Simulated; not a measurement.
# Al2P2O8, r2SCAN: a self-consistent calculation at fixed positions

Program: an electronic-structure code (development build), plane waves with its own PAW datasets. The cell is a known structure type with other elements put in, then strained and with its atoms displaced. It was generated, and needn't be a real material.

## Input

Lengths are in Å, energies in eV and positions fractional. Keys for the starting density, mixing and convergence are left out.

```yaml
crystal:
  lattice:
    - [-3.284563, 3.24535, 2.850659]
    - [3.275828, -3.251949, 2.848216]
    - [3.304959, 3.272344, -2.858205]
  atoms:
    - { symbol: Al, position: [0.869925, 0.1154, 0.750033] }
    - { symbol: Al, position: [0.130075, 0.877639, 0.246786] }
    - { symbol: P, position: [0.630639, 0.388536, 0.252091] }
    - { symbol: P, position: [0.382163, 0.610992, 0.73131] }
    - { symbol: O, position: [0.260054, 0.186444, 0.043913] }
    - { symbol: O, position: [0.20992, 0.63768, 0.918387] }
    - { symbol: O, position: [0.611835, 0.181325, 0.407405] }
    - { symbol: O, position: [0.199906, 0.284802, 0.572211] }
    - { symbol: O, position: [0.711171, 0.791102, 0.94813] }
    - { symbol: O, position: [0.779721, 0.722149, 0.433179] }
    - { symbol: O, position: [0.356633, 0.787245, 0.570371] }
    - { symbol: O, position: [0.7759, 0.366128, 0.077338] }
kpoints:
  mp_grid: { grid: [4, 4, 4], shift: [0.5, 0.0, 0.0] }
magnetization:
  spin_polarized: false
scf:
  occupations: { method: gaussian, width: 0.0108 }
  lower_state_search: "off"
hamiltonian:
  pseudopotentials: { kind: paw }
  xc: r2scan
basis:
  ecutwfc: 500
```

## Result

- Free energy: -7154.8722 eV per cell, -596.2394 eV per atom (its zero depends on the PAW datasets)
- Energy extrapolated to zero smearing: -7154.8722 eV per cell
- Valence electrons: 64
- k-points at the start of the run: 32
- Spin: not polarised

Electrons near each atom are the smooth valence density's integral over a sphere (radii in Å: Al 1.40, P 1.39, O 0.95). The spheres may overlap, only waves up to 11 Å⁻¹ are summed, and the values aren't ionic charges.

| Atom | Electrons |
|---|---|
| Al 1 | 1.91 |
| Al 2 | 1.91 |
| P 3 | 10.38 |
| P 4 | 11.02 |
| O 5 | 5.90 |
| O 6 | 5.91 |
| O 7 | 5.93 |
| O 8 | 6.10 |
| O 9 | 6.02 |
| O 10 | 6.01 |
| O 11 | 6.01 |
| O 12 | 6.08 |

Long-wave Fourier components of the smooth valence density, as the integral over the cell of the density times exp(-iG·r), in electrons:

| h k l | d, Å | Re | Im |
|---|---|---|---|
| 0 0 1 | 4.645 | 0.39 | -0.09 |
| 1 -1 0 | 4.616 | 0.53 | 0.50 |
| 1 0 -1 | 4.314 | -7.51 | -0.28 |
| 0 1 0 | 4.301 | -4.80 | 0.76 |
| 0 1 -1 | 4.295 | 5.66 | 0.29 |
| 1 0 0 | 4.285 | -6.55 | -0.59 |
| 1 -1 -1 | 3.290 | 12.1 | -1.92 |
| 1 -1 1 | 3.259 | -11.0 | -0.64 |
| 1 1 -1 | 2.849 | 0.93 | -1.39 |
| 1 0 -2 | 2.620 | 8.71 | 0.43 |
| 0 1 1 | 2.612 | -9.82 | -1.27 |
| 0 1 -2 | 2.608 | 10.1 | 0.14 |
| 2 -1 -1 | 2.607 | -10.9 | -0.87 |
| 1 -2 0 | 2.604 | 10.7 | -0.43 |

This state isn't known to be the ground state.
